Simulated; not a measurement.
# V2Mg2O6, a composed functional: a self-consistent calculation at fixed positions

Program: an electronic-structure code (development build), plane waves with its own PAW datasets. The cell is disordered. It was generated, and needn't be a real material.

## Input

Lengths are in Å, energies in eV and positions fractional. Keys for the starting density, mixing and convergence are left out.

```yaml
crystal:
  lattice:
    - [7.255952, -0.251528, -0.646162]
    - [1.388375, 4.322195, -0.948397]
    - [-0.506732, -0.032231, 5.088572]
  atoms:
    - { symbol: V, position: [0.327466, 0.061721, 0.591467] }
    - { symbol: V, position: [0.92869, 0.941646, 0.318505] }
    - { symbol: Mg, position: [0.971561, 0.565657, 0.748145] }
    - { symbol: Mg, position: [0.711926, 0.210273, 0.821409] }
    - { symbol: O, position: [0.783929, 0.495818, 0.289616] }
    - { symbol: O, position: [0.291921, 0.52461, 0.370183] }
    - { symbol: O, position: [0.21245, 0.837501, 0.034041] }
    - { symbol: O, position: [0.412228, 0.394031, 0.041256] }
    - { symbol: O, position: [0.523954, 0.730161, 0.223238] }
    - { symbol: O, position: [0.08616, 0.339949, 0.164275] }
kpoints:
  mp_grid: { grid: [3, 4, 4], shift: [0.5, 0.5, 0.5] }
magnetization:
  spin_polarized: false
scf:
  occupations: { method: fermi_dirac }
  lower_state_search: "off"
hamiltonian:
  pseudopotentials: { kind: paw }
  xc: { exchange: { pbe: 0.1, slater: 0.9 }, correlation: pbesol }
basis:
  ecutwfc: 420
```

## Result

- Free energy: -12764.5626 eV per cell, -1276.4563 eV per atom (its zero depends on the PAW datasets)
- Energy extrapolated to zero smearing: -12764.3245 eV per cell
- Valence electrons: 82
- k-points at the start of the run: 24
- Spin: not polarised

Electrons near each atom are the smooth valence density's integral over a sphere (radii in Å: V 1.40, Mg 1.40, O 0.95). The spheres may overlap, only waves up to 11 Å⁻¹ are summed, and the values aren't ionic charges.

| Atom | Electrons |
|---|---|
| V 1 | 11.37 |
| V 2 | 11.50 |
| Mg 3 | 8.77 |
| Mg 4 | 8.75 |
| O 5 | 5.30 |
| O 6 | 5.22 |
| O 7 | 5.21 |
| O 8 | 5.22 |
| O 9 | 5.18 |
| O 10 | 5.23 |

Long-wave Fourier components of the smooth valence density, as its integral over the cell times exp(-iG·r), in electrons:

| h k l | d, Å | Re | Im |
|---|---|---|---|
| 1 0 0 | 6.932 | 7.35 | -5.37 |
| 0 0 1 | 4.925 | -0.68 | -9.36 |
| 0 1 0 | 4.359 | -1.53 | -2.19 |
| 1 0 -1 | 4.281 | -0.09 | 4.84 |
| 1 1 0 | 4.195 | 1.58 | 1.96 |
| 1 0 1 | 3.793 | -3.43 | 0.04 |
| 1 1 -1 | 3.722 | 11.9 | 12.0 |
| 0 1 -1 | 3.640 | -18.2 | -5.18 |
| 2 0 0 | 3.466 | -2.65 | 14.4 |
| 1 -1 0 | 3.333 | -3.67 | -6.75 |
| 2 1 0 | 3.121 | -6.57 | 13.2 |
| 2 0 -1 | 3.022 | 0.44 | -6.98 |
| 2 1 -1 | 3.008 | -2.98 | 5.18 |
| 0 1 1 | 2.985 | 2.15 | 0.31 |

This state isn't known to be the ground state.
